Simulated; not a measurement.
# As3Sc, a composed functional: a self-consistent calculation at fixed positions

Program: an electronic-structure code (development build), plane waves with its own PAW datasets. The cell is a known structure type with other elements put in, then strained and with its atoms displaced. It was generated, and needn't be a real material.

## Input

Lengths are in Å, energies in eV and positions fractional. Keys for the starting density, mixing and convergence are left out.

```yaml
crystal:
  lattice:
    - [4.438874, -0.169433, -0.004031]
    - [-0.169433, 4.405268, -0.028545]
    - [-0.004031, -0.028545, 4.317055]
  atoms:
    - { symbol: As, position: [0.074843, 0.474251, 0.423968] }
    - { symbol: As, position: [0.484349, 0.894725, 0.542083] }
    - { symbol: As, position: [0.446227, 0.463529, 0.005974] }
    - { symbol: Sc, position: [0.085643, 0.990593, 0.917044] }
kpoints:
  mp_grid: { grid: [3, 3, 3], shift: [0, 0, 0] }
magnetization:
  spin_polarized: false
scf:
  occupations: { method: fermi_dirac }
hamiltonian:
  pseudopotentials: { kind: paw }
  xc:
    exchange: pbe
    correlation: pbe
    exx: { coeff: 0.178, omega: 0.266 }
basis:
  ecutwfc: 420
```

## Result

The hybrid ran on the mesh above. Its free energy and density were then corrected to a 4×4×4 mesh, by adding the change that a PBE run showed between the two meshes.

- Free energy: -16706.9217 eV per cell, -4176.7304 eV per atom (its zero depends on the PAW datasets)
- Valence electrons: 56
- k-points at the start of the run: 14
- Spin: not polarised

Electrons near each atom are the smooth valence density's integral over a sphere (radii in Å: As 1.40, Sc 1.40). The spheres may overlap, only waves up to 11 Å⁻¹ are summed, and the values aren't ionic charges.

| Atom | Electrons |
|---|---|
| As 1 | 14.03 |
| As 2 | 14.06 |
| As 3 | 14.06 |
| Sc 4 | 9.59 |

Long-wave Fourier components of the smooth valence density, as its integral over the cell times exp(-iG·r), in electrons:

| h k l | d, Å | Re | Im |
|---|---|---|---|
| 1 0 0 | 4.429 | -5.88 | -15.0 |
| 0 1 0 | 4.395 | -6.14 | 3.22 |
| 0 0 1 | 4.317 | -3.38 | 1.19 |
| 1 -1 0 | 3.247 | -1.44 | 9.10 |
| 0 1 -1 | 3.100 | -0.65 | -17.0 |
| 1 0 -1 | 3.095 | -3.03 | 2.51 |
| 1 0 1 | 3.087 | -3.41 | -4.98 |
| 0 1 1 | 3.060 | -5.93 | 3.72 |
| 1 1 0 | 3.007 | -3.01 | -1.51 |
| 1 -1 1 | 2.604 | 29.7 | -7.86 |
| 1 -1 -1 | 2.585 | 23.8 | -14.3 |
| 1 1 -1 | 2.480 | 20.5 | 1.80 |
| 1 1 1 | 2.455 | 28.8 | 10.1 |
| 2 0 0 | 2.215 | 20.5 | -3.98 |

This state isn't known to be the ground state.
